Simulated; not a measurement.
# Be2Co2, r2SCAN0: a self-consistent calculation at fixed positions

Program: an electronic-structure code (development build), plane waves with its own PAW datasets. The cell is strained, with displaced atoms. It was generated, and needn't be a real material.

## Input

Lengths are in Å, energies in eV and positions fractional. Keys for the starting density, mixing and convergence are left out.

```yaml
crystal:
  lattice:
    - [2.604145, 0.049373, -2.629308]
    - [0.027602, 2.659791, -0.021771]
    - [2.681854, 0.005831, 2.707018]
  atoms:
    - { symbol: Be, position: [0.989573, 0.012456, 0.013253] }
    - { symbol: Be, position: [0.496316, 0.996472, 0.505562] }
    - { symbol: Co, position: [0.006524, 0.499082, 0.498486] }
    - { symbol: Co, position: [0.510705, 0.489952, 0.002217] }
kpoints:
  mp_grid: { grid: [3, 5, 3], shift: [0, 0, 0] }
magnetization:
  spin_polarized: false
scf:
  occupations: { method: fermi_dirac, width: 0.011 }
hamiltonian:
  pseudopotentials: { kind: paw }
  xc: r2scan0
basis:
  ecutwfc: 500
```

## Result

The hybrid ran on the mesh above. Its free energy and density were then corrected to a 5×7×5 mesh, by adding the change that an r2SCAN run showed between the two meshes.

- Free energy: -10443.1235 eV per cell, -2610.7809 eV per atom (its zero depends on the PAW datasets)
- Valence electrons: 38
- k-points at the start of the run: 23
- Spin: not polarised

Electrons near each atom are the smooth valence density's integral over a sphere (radii in Å: Be 1.31, Co 1.39). The spheres may overlap, only waves up to 11 Å⁻¹ are summed, and the values aren't ionic charges.

| Atom | Electrons |
|---|---|
| Be 1 | 2.35 |
| Be 2 | 2.32 |
| Co 3 | 17.13 |
| Co 4 | 17.13 |

Long-wave Fourier components of the smooth valence density, as its integral over the cell times exp(-iG·r), in electrons:

| h k l | d, Å | Re | Im |
|---|---|---|---|
| 0 0 1 | 3.810 | 0.00 | -0.38 |
| 1 0 0 | 3.700 | 0.02 | 0.41 |
| 1 0 -1 | 2.667 | -22.9 | 1.35 |
| 0 1 0 | 2.659 | -22.8 | -0.85 |
| 1 0 1 | 2.642 | -22.7 | 1.33 |
| 1 1 0 | 2.187 | 0.01 | 0.30 |
| 0 1 1 | 2.184 | 0.01 | -0.37 |
| 0 1 -1 | 2.177 | 0.03 | -0.85 |
| 1 -1 0 | 2.133 | -0.08 | -0.82 |
| 0 0 2 | 1.905 | 18.3 | -0.09 |
| 1 1 -1 | 1.899 | 18.2 | -0.32 |
| 1 1 1 | 1.894 | 18.2 | -0.40 |
| 1 -1 -1 | 1.867 | 17.9 | -1.54 |
| 1 -1 1 | 1.855 | 17.7 | -1.61 |

This state isn't known to be the ground state.
